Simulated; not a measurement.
# P2Pt, PBE with spin-orbit coupling: a self-consistent calculation at fixed positions

Program: an electronic-structure code (development build), plane waves with its own PAW datasets. The cell is a known structure type with other elements put in, at an estimated volume. It was generated, and needn't be a real material.

## Input

Lengths are in Å, energies in eV and positions fractional. Keys for the starting density, mixing and convergence are left out.

```yaml
crystal:
  lattice:
    - [0.0, 2.495071, 2.495071]
    - [2.495071, 0.0, 2.495071]
    - [2.495071, 2.495071, 0.0]
  atoms:
    - { symbol: P, position: [0.25, 0.25, 0.25] }
    - { symbol: P, position: [0.75, 0.75, 0.75] }
    - { symbol: Pt, position: [0.0, 0.0, 0.0] }
kpoints:
  mp_grid: { grid: [6, 6, 6], shift: [0.0, 0.0, 0.0] }
magnetization:
  noncollinear: true
  spin_orbit: true
scf:
  occupations: { method: cold, width: 0.2406 }
hamiltonian:
  pseudopotentials: { kind: paw_fr }
  xc: pbe
basis:
  ecutwfc: 420
```

## Result

- Free energy: -14060.9261 eV per cell, -4686.9754 eV per atom (its zero depends on the PAW datasets)
- Energy extrapolated to zero smearing: -14060.9303 eV per cell
- Valence electrons: 28
- k-points at the start of the run: 16
- Spin: spinor wavefunctions, with every site's spin moment under 0.01 μB

Electrons near each atom are the smooth valence density's integral over a sphere (radii in Å: P 1.39, Pt 1.40). The spheres may overlap, only waves up to 11 Å⁻¹ are summed, and the values aren't ionic charges.

| Atom | Electrons |
|---|---|
| P 1 | 6.77 |
| P 2 | 6.77 |
| Pt 3 | 19.14 |

Long-wave Fourier components of the smooth valence density, as its integral over the cell times exp(-iG·r), in electrons:

| h k l | d, Å | Re | Im |
|---|---|---|---|
| 0 0 1 | 2.881 | 10.4 | 0.00 |
| 0 1 0 | 2.881 | 10.4 | 0.00 |
| 1 0 0 | 2.881 | 10.4 | 0.00 |
| 1 1 1 | 2.881 | 10.4 | 0.00 |
| 0 1 1 | 2.495 | 6.59 | 0.00 |
| 1 0 1 | 2.495 | 6.59 | 0.00 |
| 1 1 0 | 2.495 | 6.59 | 0.00 |
| 0 1 -1 | 1.764 | 5.07 | 0.00 |
| 1 0 -1 | 1.764 | 5.07 | 0.00 |
| 1 1 2 | 1.764 | 5.07 | 0.00 |
| 1 2 1 | 1.764 | 5.07 | 0.00 |
| 1 -1 0 | 1.764 | 5.07 | 0.00 |
| 2 1 1 | 1.764 | 5.07 | 0.00 |
| 0 1 2 | 1.505 | 3.22 | 0.00 |

This state isn't known to be the ground state.
